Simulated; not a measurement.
# CoZrGe6, PBE: a self-consistent calculation at fixed positions

Program: an electronic-structure code (development build), plane waves with its own PAW datasets. The cell is a known structure type with other elements put in, at an estimated volume. It was generated, and needn't be a real material.

## Input

Lengths are in Å, energies in eV and positions fractional. Keys for the starting density, mixing and convergence are left out.

```yaml
crystal:
  lattice:
    - [6.162597, 0.0, 0.0]
    - [-3.081299, 5.336972, 0.0]
    - [-3.081299, 1.778991, 5.254634]
  atoms:
    - { symbol: Co, position: [0.0, 0.0, 0.0] }
    - { symbol: Zr, position: [0.5, 0.5, 0.5] }
    - { symbol: Ge, position: [0.168, 0.249, 0.252] }
    - { symbol: Ge, position: [0.751, 0.667, 0.252] }
    - { symbol: Ge, position: [0.333, 0.832, 0.252] }
    - { symbol: Ge, position: [0.832, 0.751, 0.748] }
    - { symbol: Ge, position: [0.249, 0.333, 0.748] }
    - { symbol: Ge, position: [0.667, 0.168, 0.748] }
kpoints:
  mp_grid: { grid: [4, 4, 4], shift: [0.0, 0.0, 0.5] }
magnetization:
  spin_polarized: false
scf:
  occupations: { method: gaussian, width: 0.1597 }
  lower_state_search: "off"
hamiltonian:
  pseudopotentials: { kind: paw }
  xc: pbe
basis:
  ecutwfc: 420
```

## Result

- Free energy: -35072.9706 eV per cell, -4384.1213 eV per atom (its zero depends on the PAW datasets)
- Energy extrapolated to zero smearing: -35072.9400 eV per cell
- Valence electrons: 113
- k-points at the start of the run: 12
- Spin: not polarised

Electrons near each atom are the smooth valence density's integral over a sphere (radii in Å: Co 1.39, Zr 1.40, Ge 1.40). The spheres may overlap, only waves up to 11 Å⁻¹ are summed, and the values aren't ionic charges.

| Atom | Electrons |
|---|---|
| Co 1 | 17.51 |
| Zr 2 | 11.56 |
| Ge 3 | 13.07 |
| Ge 4 | 13.07 |
| Ge 5 | 13.07 |
| Ge 6 | 13.07 |
| Ge 7 | 13.07 |
| Ge 8 | 13.07 |

Long-wave Fourier components of the smooth valence density, as its integral over the cell times exp(-iG·r), in electrons:

| h k l | d, Å | Re | Im |
|---|---|---|---|
| 0 0 1 | 5.255 | 4.90 | 0.00 |
| 0 1 0 | 5.055 | 5.91 | 0.00 |
| 1 -1 -1 | 5.055 | 5.91 | 0.00 |
| 1 0 0 | 5.055 | 5.91 | 0.00 |
| 0 1 1 | 4.419 | 40.4 | 0.00 |
| 1 0 -1 | 4.419 | 40.4 | 0.00 |
| 1 -1 0 | 4.419 | 40.4 | 0.00 |
| 0 1 -1 | 3.170 | 4.96 | 0.00 |
| 1 0 1 | 3.170 | 4.96 | 0.00 |
| 1 -1 -2 | 3.170 | 4.96 | 0.00 |
| 1 1 0 | 3.081 | -4.79 | 0.00 |
| 1 -2 -1 | 3.081 | -4.79 | 0.00 |
| 2 -1 -1 | 3.081 | -4.79 | 0.00 |
| 0 1 2 | 2.715 | 6.39 | 0.00 |

This state isn't known to be the ground state.
